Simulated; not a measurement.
# Cl4Be2, PBE: a self-consistent calculation at fixed positions

Program: an electronic-structure code (development build), plane waves with its own PAW datasets. The cell is a known structure type with other elements put in, then strained and with its atoms displaced. It was generated, and needn't be a real material.

## Input

Lengths are in Å, energies in eV and positions fractional. Keys for the starting density, mixing and convergence are left out.

```yaml
crystal:
  lattice:
    - [0.002176, -0.044813, 5.38887]
    - [5.366977, 0.045441, 0.002173]
    - [2.725074, 5.071313, -2.735362]
  atoms:
    - { symbol: Cl, position: [0.125996, 0.097413, 0.241023] }
    - { symbol: Cl, position: [0.885906, 0.900823, 0.757075] }
    - { symbol: Cl, position: [0.386523, 0.345151, 0.761391] }
    - { symbol: Cl, position: [0.606618, 0.660861, 0.240576] }
    - { symbol: Be, position: [0.249826, 0.002733, 0.006987] }
    - { symbol: Be, position: [0.743489, 0.988646, 0.993179] }
kpoints:
  mp_grid: { grid: [4, 4, 4], shift: [0.5, 0.5, 0.5] }
magnetization:
  spin_polarized: false
scf:
  occupations: { method: fermi_dirac }
  lower_state_search: "off"
hamiltonian:
  pseudopotentials: { kind: paw }
  xc: pbe
basis:
  ecutwfc: 420
```

## Result

- Free energy: -4511.4320 eV per cell, -751.9053 eV per atom (its zero depends on the PAW datasets)
- Energy extrapolated to zero smearing: -4511.4320 eV per cell
- Valence electrons: 32
- k-points at the start of the run: 32
- Spin: not polarised

Electrons near each atom are the smooth valence density's integral over a sphere (radii in Å: Cl 1.28, Be 1.31). The spheres may overlap, only waves up to 11 Å⁻¹ are summed, and the values aren't ionic charges.

| Atom | Electrons |
|---|---|
| Cl 1 | 6.22 |
| Cl 2 | 6.22 |
| Cl 3 | 6.22 |
| Cl 4 | 6.23 |
| Be 5 | 2.02 |
| Be 6 | 1.87 |

Long-wave Fourier components of the smooth valence density, as its integral over the cell times exp(-iG·r), in electrons:

| h k l | d, Å | Re | Im |
|---|---|---|---|
| 0 0 1 | 5.025 | 3.56 | 0.00 |
| 1 0 -1 | 4.782 | 0.42 | -0.55 |
| 0 1 1 | 4.768 | 4.87 | -0.24 |
| 1 0 0 | 4.716 | -0.49 | -0.49 |
| 0 1 0 | 4.701 | 4.89 | 0.19 |
| 1 1 0 | 3.804 | 0.69 | -0.08 |
| 1 -1 -1 | 3.800 | -0.34 | -0.21 |
| 1 -1 -2 | 3.066 | -14.0 | 0.00 |
| 1 1 1 | 3.034 | -14.1 | 0.18 |
| 1 1 -1 | 3.033 | 14.0 | -0.23 |
| 1 -1 0 | 2.997 | 13.5 | -0.04 |
| 1 0 -2 | 2.867 | 0.24 | 0.32 |
| 0 1 2 | 2.864 | -0.82 | -0.21 |
| 1 0 1 | 2.824 | -0.47 | 0.18 |

This state isn't known to be the ground state.
